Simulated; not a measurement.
# F6YCs2Na, PBE: a self-consistent calculation at fixed positions

Program: an electronic-structure code (development build), plane waves with its own PAW datasets. The cell is strained, with displaced atoms. It was generated, and needn't be a real material.

## Input

Lengths are in Å, energies in eV and positions fractional. Keys for the starting density, mixing and convergence are left out.

```yaml
crystal:
  lattice:
    - [0.112709, 4.721805, 4.704476]
    - [4.532054, 0.225875, 4.59131]
    - [4.643931, 4.720517, 0.113997]
  atoms:
    - { symbol: F, position: [0.750979, 0.253206, 0.246298] }
    - { symbol: F, position: [0.249808, 0.741783, 0.255961] }
    - { symbol: F, position: [0.252082, 0.75427, 0.746667] }
    - { symbol: F, position: [0.749823, 0.250795, 0.743619] }
    - { symbol: F, position: [0.242595, 0.252917, 0.750038] }
    - { symbol: F, position: [0.748857, 0.748399, 0.250566] }
    - { symbol: "Y", position: [0.000982, 0.010032, 0.993507] }
    - { symbol: Cs, position: [0.245687, 0.252011, 0.256409] }
    - { symbol: Cs, position: [0.75606, 0.745522, 0.746998] }
    - { symbol: Na, position: [0.497342, 0.488747, 0.503276] }
kpoints:
  mp_grid: { grid: [4, 4, 4], shift: [0.5, 0.5, 0.0] }
magnetization:
  spin_polarized: false
scf:
  occupations: { method: fermi_dirac }
  lower_state_search: "off"
hamiltonian:
  pseudopotentials: { kind: paw }
  xc: pbe
basis:
  ecutwfc: 420
```

## Result

- Free energy: -21542.9388 eV per cell, -2154.2939 eV per atom (its zero depends on the PAW datasets)
- Energy extrapolated to zero smearing: -21542.9388 eV per cell
- Valence electrons: 80
- k-points at the start of the run: 32
- Spin: not polarised

Electrons near each atom are the smooth valence density's integral over a sphere (radii in Å: F 0.96, Y 1.40, Cs 1.40, Na 1.40). The spheres may overlap, only waves up to 11 Å⁻¹ are summed, and the values aren't ionic charges.

| Atom | Electrons |
|---|---|
| F 1 | 6.70 |
| F 2 | 6.68 |
| F 3 | 6.69 |
| F 4 | 6.69 |
| F 5 | 6.70 |
| F 6 | 6.68 |
| Y 7 | 8.79 |
| Cs 8 | 6.70 |
| Cs 9 | 6.70 |
| Na 10 | 8.45 |

Long-wave Fourier components of the smooth valence density, as its integral over the cell times exp(-iG·r), in electrons:

| h k l | d, Å | Re | Im |
|---|---|---|---|
| 1 1 1 | 5.457 | 0.48 | -0.72 |
| 0 0 1 | 5.282 | -0.77 | 0.46 |
| 1 0 0 | 5.280 | 0.73 | -0.16 |
| 0 1 0 | 5.111 | -0.72 | -1.01 |
| 1 0 1 | 4.600 | 17.1 | 0.86 |
| 1 1 0 | 4.587 | 17.1 | -0.28 |
| 0 1 1 | 4.528 | 17.2 | 0.51 |
| 2 1 1 | 3.331 | 8.30 | -0.84 |
| 1 1 2 | 3.309 | 8.21 | 0.03 |
| 1 0 -1 | 3.225 | 7.85 | 0.06 |
| 1 2 1 | 3.220 | 7.74 | 1.19 |
| 0 1 -1 | 3.171 | 7.58 | -0.58 |
| 1 -1 0 | 3.150 | 7.51 | 0.31 |
| 2 1 2 | 2.847 | -0.67 | -0.35 |

This state isn't known to be the ground state.
